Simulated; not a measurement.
# K11F12, PBE: a self-consistent calculation at fixed positions

Program: an electronic-structure code (development build), plane waves with its own PAW datasets. The cell is a crystal's, with a point defect. It was generated, and needn't be a real material.

## Input

Lengths are in Å, energies in eV and positions fractional. Keys for the starting density, mixing and convergence are left out.

```yaml
crystal:
  lattice:
    - [0.0, 5.38709958, 5.38709958]
    - [5.38709958, 0.0, 5.38709958]
    - [8.08064938, 8.08064938, 0.0]
  atoms:
    - { symbol: K, position: [0.0, 0.0, 0.333333333] }
    - { symbol: K, position: [0.0, 0.0, 0.666666667] }
    - { symbol: K, position: [0.0, 0.5, 0.0] }
    - { symbol: K, position: [0.0, 0.5, 0.333333333] }
    - { symbol: K, position: [0.0, 0.5, 0.666666667] }
    - { symbol: K, position: [0.5, 0.0, 0.0] }
    - { symbol: K, position: [0.5, 0.0, 0.333333333] }
    - { symbol: K, position: [0.5, 0.0, 0.666666667] }
    - { symbol: K, position: [0.5, 0.5, 0.0] }
    - { symbol: K, position: [0.5, 0.5, 0.333333333] }
    - { symbol: K, position: [0.5, 0.5, 0.666666667] }
    - { symbol: F, position: [0.25, 0.25, 0.166666667] }
    - { symbol: F, position: [0.25, 0.25, 0.5] }
    - { symbol: F, position: [0.248404632, 0.248404632, 0.834396912], spin: 0.1667 }
    - { symbol: F, position: [0.248404632, 0.751595368, 0.165603088], spin: 0.1667 }
    - { symbol: F, position: [0.25, 0.75, 0.5] }
    - { symbol: F, position: [0.248404632, 0.751595368, 0.834396912], spin: 0.1667 }
    - { symbol: F, position: [0.751595368, 0.248404632, 0.165603088], spin: 0.1667 }
    - { symbol: F, position: [0.75, 0.25, 0.5] }
    - { symbol: F, position: [0.751595368, 0.248404632, 0.834396912], spin: 0.1667 }
    - { symbol: F, position: [0.751595368, 0.751595368, 0.165603088], spin: 0.1667 }
    - { symbol: F, position: [0.75, 0.75, 0.5] }
    - { symbol: F, position: [0.75, 0.75, 0.833333333] }
kpoints:
  mp_grid: { grid: [3, 3, 2], shift: [0.0, 0.0, 0.5] }
magnetization:
  spin_polarized: true
scf:
  occupations: { method: fermi_dirac, width: 0.0835 }
hamiltonian:
  pseudopotentials: { kind: paw }
  xc: pbe
basis:
  ecutwfc: 420
```

## Result

- Free energy: -26641.9560 eV per cell, -1158.3459 eV per atom (its zero depends on the PAW datasets)
- Energy extrapolated to zero smearing: -26641.7913 eV per cell
- Valence electrons: 183
- k-points at the start of the run: 6
- Spin: collinear
- Total spin moment of the cell: about 0.7 μB

Electrons near each atom are the smooth valence density's integral over a sphere (radii in Å: K 1.40, F 0.96). The spheres may overlap, only waves up to 11 Å⁻¹ are summed, and the values aren't ionic charges. The spin moments are the program's own, from other spheres that don't overlap.

| Atom | Electrons | Spin moment, μB |
|---|---|---|
| K 1 | 7.86 | 0.00 |
| K 2 | 7.86 | 0.00 |
| K 3 | 7.86 | 0.00 |
| K 4 | 7.86 | 0.00 |
| K 5 | 7.86 | 0.00 |
| K 6 | 7.86 | 0.00 |
| K 7 | 7.86 | 0.00 |
| K 8 | 7.86 | 0.00 |
| K 9 | 7.86 | 0.00 |
| K 10 | 7.86 | 0.00 |
| K 11 | 7.86 | 0.00 |
| F 12 | 6.67 | 0.00 |
| F 13 | 6.68 | 0.01 |
| F 14 | 6.63 | 0.10 |
| F 15 | 6.63 | 0.11 |
| F 16 | 6.68 | 0.01 |
| F 17 | 6.63 | 0.11 |
| F 18 | 6.63 | 0.11 |
| F 19 | 6.68 | 0.01 |
| F 20 | 6.63 | 0.11 |
| F 21 | 6.63 | 0.10 |
| F 22 | 6.68 | 0.01 |
| F 23 | 6.67 | 0.00 |

Long-wave Fourier components of the smooth valence density, as its integral over the cell times exp(-iG·r), in electrons:

| h k l | d, Å | Re | Im |
|---|---|---|---|
| 0 0 1 | 9.331 | -7.92 | 0.00 |
| 1 1 1 | 6.598 | -7.26 | 0.00 |
| 1 0 1 | 6.221 | -7.32 | 0.00 |
| 0 1 1 | 6.221 | -7.32 | 0.00 |
| 1 0 0 | 6.221 | -7.01 | 0.00 |
| 0 1 0 | 6.221 | -7.01 | 0.00 |
| 1 1 2 | 5.387 | -6.67 | 0.00 |
| 1 1 0 | 5.387 | -7.16 | 0.00 |
| 0 0 2 | 4.665 | -6.13 | 0.00 |
| 1 0 2 | 4.526 | -6.76 | 0.00 |
| 0 1 2 | 4.526 | -6.76 | 0.00 |
| 0 1 -1 | 4.526 | -6.33 | 0.00 |
| 1 0 -1 | 4.526 | -6.33 | 0.00 |
| 1 1 3 | 3.809 | -5.98 | 0.00 |

This state isn't known to be the ground state.
